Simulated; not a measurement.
# O4BrGdBi2, PBE: a self-consistent calculation at fixed positions

Program: an electronic-structure code (development build), plane waves with its own PAW datasets. The cell matches entry 1526516 of the Crystallography Open Database, at 1.009 times its volume per atom.

## Input

Lengths are in Å, energies in eV and positions fractional. Keys for the starting density, mixing and convergence are left out.

```yaml
crystal:
  lattice:
    - [3.907805, 0.0, 0.0]
    - [0.0, 3.907805, 0.0]
    - [0.0, 0.0, 9.200265]
  atoms:
    - { symbol: O, position: [0.5, 0.0, 0.847] }
    - { symbol: O, position: [0.0, 0.5, 0.847] }
    - { symbol: O, position: [0.5, 0.0, 0.153] }
    - { symbol: O, position: [0.0, 0.5, 0.153] }
    - { symbol: Br, position: [0.0, 0.0, 0.5] }
    - { symbol: Gd, position: [0.0, 0.0, 0.0] }
    - { symbol: Bi, position: [0.5, 0.5, 0.7265] }
    - { symbol: Bi, position: [0.5, 0.5, 0.2735] }
kpoints:
  mp_grid: { grid: [5, 5, 2], shift: [0.5, 0.5, 0.5] }
magnetization:
  spin_polarized: false
scf:
  occupations: { method: fermi_dirac }
  lower_state_search: "off"
hamiltonian:
  pseudopotentials: { kind: paw }
  xc: pbe
basis:
  ecutwfc: 420
```

## Result

- Free energy: -39176.2691 eV per cell, -4897.0336 eV per atom (its zero depends on the PAW datasets)
- Energy extrapolated to zero smearing: -39175.9183 eV per cell
- Valence electrons: 79
- k-points at the start of the run: 6
- Spin: not polarised

Electrons near each atom are the smooth valence density's integral over a sphere (radii in Å: O 0.95, Br 1.40, Gd 1.40, Bi 1.40). The spheres may overlap, only waves up to 11 Å⁻¹ are summed, and the values aren't ionic charges.

| Atom | Electrons |
|---|---|
| O 1 | 5.67 |
| O 2 | 5.67 |
| O 3 | 5.67 |
| O 4 | 5.67 |
| Br 5 | 6.07 |
| Gd 6 | 15.85 |
| Bi 7 | 12.71 |
| Bi 8 | 12.71 |

Long-wave Fourier components of the smooth valence density, as its integral over the cell times exp(-iG·r), in electrons:

| h k l | d, Å | Re | Im |
|---|---|---|---|
| 0 0 1 | 9.200 | 19.7 | 0.00 |
| 0 0 2 | 4.600 | -9.62 | 0.00 |
| 0 1 0 | 3.908 | -2.66 | 0.00 |
| 1 0 0 | 3.908 | -2.66 | 0.00 |
| 0 1 1 | 3.597 | 11.1 | 0.00 |
| 0 1 -1 | 3.597 | 11.1 | 0.00 |
| 1 0 1 | 3.597 | 11.1 | 0.00 |
| 1 0 -1 | 3.597 | 11.1 | 0.00 |
| 0 0 3 | 3.067 | -3.10 | 0.00 |
| 0 1 2 | 2.978 | 28.2 | 0.00 |
| 0 1 -2 | 2.978 | 28.2 | 0.00 |
| 1 0 2 | 2.978 | 28.2 | 0.00 |
| 1 0 -2 | 2.978 | 28.2 | 0.00 |
| 1 1 0 | 2.763 | 9.39 | 0.00 |

This state isn't known to be the ground state.
